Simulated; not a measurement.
# Si2Ag2Sc, a composed functional: a self-consistent calculation at fixed positions

Program: an electronic-structure code (development build), plane waves with its own PAW datasets. The cell is a known structure type with other elements put in, then strained and with its atoms displaced. It was generated, and needn't be a real material.

## Input

Lengths are in Å, energies in eV and positions fractional. Keys for the starting density, mixing and convergence are left out.

```yaml
crystal:
  lattice:
    - [-0.000371, 4.034651, 0.000176]
    - [4.034101, -0.000371, 8.5e-05]
    - [2.016758, 2.016917, -5.119101]
  atoms:
    - { symbol: Si, position: [0.363569, 0.367996, 0.243263] }
    - { symbol: Si, position: [0.620764, 0.606285, 0.74285] }
    - { symbol: Ag, position: [0.746072, 0.219915, 0.494676] }
    - { symbol: Ag, position: [0.227331, 0.768636, 0.490798] }
    - { symbol: Sc, position: [0.005185, 0.011736, 0.010822] }
kpoints:
  mp_grid: { grid: [5, 5, 4], shift: [0.5, 0.5, 0.0] }
magnetization:
  spin_polarized: false
scf:
  occupations: { method: fermi_dirac }
  lower_state_search: "off"
hamiltonian:
  pseudopotentials: { kind: paw }
  xc: { exchange: r2scan, correlation: pbe }
basis:
  ecutwfc: 500
```

## Result

- Free energy: -18625.6540 eV per cell, -3725.1308 eV per atom (its zero depends on the PAW datasets)
- Energy extrapolated to zero smearing: -18625.6327 eV per cell
- Valence electrons: 57
- k-points at the start of the run: 51
- Spin: not polarised

Electrons near each atom are the smooth valence density's integral over a sphere (radii in Å: Si 1.40, Ag 1.40, Sc 1.40). The spheres may overlap, only waves up to 11 Å⁻¹ are summed, and the values aren't ionic charges.

| Atom | Electrons |
|---|---|
| Si 1 | 3.81 |
| Si 2 | 3.77 |
| Ag 3 | 18.64 |
| Ag 4 | 18.65 |
| Sc 5 | 9.32 |

Long-wave Fourier components of the smooth valence density, as its integral over the cell times exp(-iG·r), in electrons:

| h k l | d, Å | Re | Im |
|---|---|---|---|
| 0 0 1 | 5.119 | -23.8 | -2.09 |
| 1 0 0 | 3.754 | 6.58 | -0.24 |
| 1 0 1 | 3.754 | 2.69 | -1.28 |
| 0 1 0 | 3.753 | 9.13 | -0.63 |
| 0 1 1 | 3.753 | 0.80 | -1.72 |
| 1 -1 0 | 2.853 | -16.0 | -0.95 |
| 1 1 1 | 2.853 | -16.3 | -4.73 |
| 1 0 -1 | 2.606 | 5.38 | 0.16 |
| 0 1 -1 | 2.606 | 2.66 | 0.04 |
| 1 0 2 | 2.606 | 8.14 | -0.48 |
| 0 1 2 | 2.606 | 9.18 | -0.63 |
| 0 0 2 | 2.560 | 26.1 | 1.15 |
| 1 -1 -1 | 2.492 | 26.2 | 0.63 |
| 1 -1 1 | 2.492 | 26.2 | 1.82 |

This state isn't known to be the ground state.
